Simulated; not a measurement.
# CoCr, PBE: a self-consistent calculation at fixed positions

Program: an electronic-structure code (development build), plane waves with its own PAW datasets. The cell is a known structure type with other elements put in, at an estimated volume, with no exact symmetry. It was generated, and needn't be a real material.

## Input

Lengths are in Å, energies in eV and positions fractional. Keys for the starting density, mixing and convergence are left out.

```yaml
crystal:
  lattice:
    - [3.86625672, 1.65966555, 1.8788791]
    - [2.01780941, 3.47998596, 1.79415959]
    - [1.9113151, 1.66984113, 3.58579998]
  atoms:
    - { symbol: Co, position: [0.01694704, 0.01258923, 0.968209502], spin: 1.82, spin_axis: [0.0, 0.0, 1.0] }
    - { symbol: Cr, position: [0.459907795, 0.517019406, 0.511200985], spin: 1.82, spin_axis: [0.86603, 0.0, -0.5] }
kpoints:
  mp_grid: { grid: [8, 8, 8], shift: [0.5, 0.5, 0.0] }
magnetization:
  noncollinear: true
  spin_orbit: false
scf:
  occupations: { method: fermi_dirac }
hamiltonian:
  pseudopotentials: { kind: paw }
  xc: pbe
basis:
  ecutwfc: 420
```

## Result

The moments were held by a constraint that the input above leaves out: spin_locking {"lock_directions": true}.

- Free energy: -8503.4405 eV per cell, -4251.7202 eV per atom (its zero depends on the PAW datasets)
- Energy extrapolated to zero smearing: -8503.3890 eV per cell
- Valence electrons: 31
- k-points at the start of the run: 256
- Spin: spinor wavefunctions
- Total spin moment of the cell: about (0.0, 0.0, 0.8) μB

Electrons near each atom are the smooth valence density's integral over a sphere (radii in Å: Co 1.39, Cr 1.40). The spheres may overlap, only waves up to 11 Å⁻¹ are summed, and the values aren't ionic charges. The spin moments are the program's own, under a smooth weight round each atom that overlaps its neighbours', so an atom can show some of a neighbour's spin and they needn't add up to the total.

| Atom | Electrons | Spin moment (x, y, z), μB |
|---|---|---|
| Co 1 | 16.88 | 0.00, 0.00, 0.80 |
| Cr 2 | 13.69 | 0.03, 0.00, -0.02 |

Long-wave Fourier components of the smooth valence density, as its integral over the cell times exp(-iG·r), in electrons:

| h k l | d, Å | Re | Im |
|---|---|---|---|
| 1 1 1 | 4.195 | 3.22 | -0.64 |
| 1 0 0 | 2.253 | 3.29 | -2.97 |
| 0 1 0 | 2.169 | 3.09 | -0.05 |
| 0 0 1 | 2.165 | 2.90 | 2.52 |
| 1 1 0 | 2.126 | 16.7 | -0.84 |
| 1 0 1 | 2.121 | 16.8 | 2.19 |
| 2 2 2 | 2.098 | 16.7 | 1.31 |
| 0 1 1 | 2.058 | 16.3 | -0.01 |
| 2 1 1 | 1.919 | 15.0 | 1.15 |
| 1 2 1 | 1.778 | 14.2 | -0.74 |
| 1 1 2 | 1.771 | 13.9 | 1.82 |
| 2 2 1 | 1.707 | 2.77 | -2.56 |
| 2 1 2 | 1.701 | 2.89 | -0.49 |
| 1 2 2 | 1.604 | 2.63 | 1.51 |
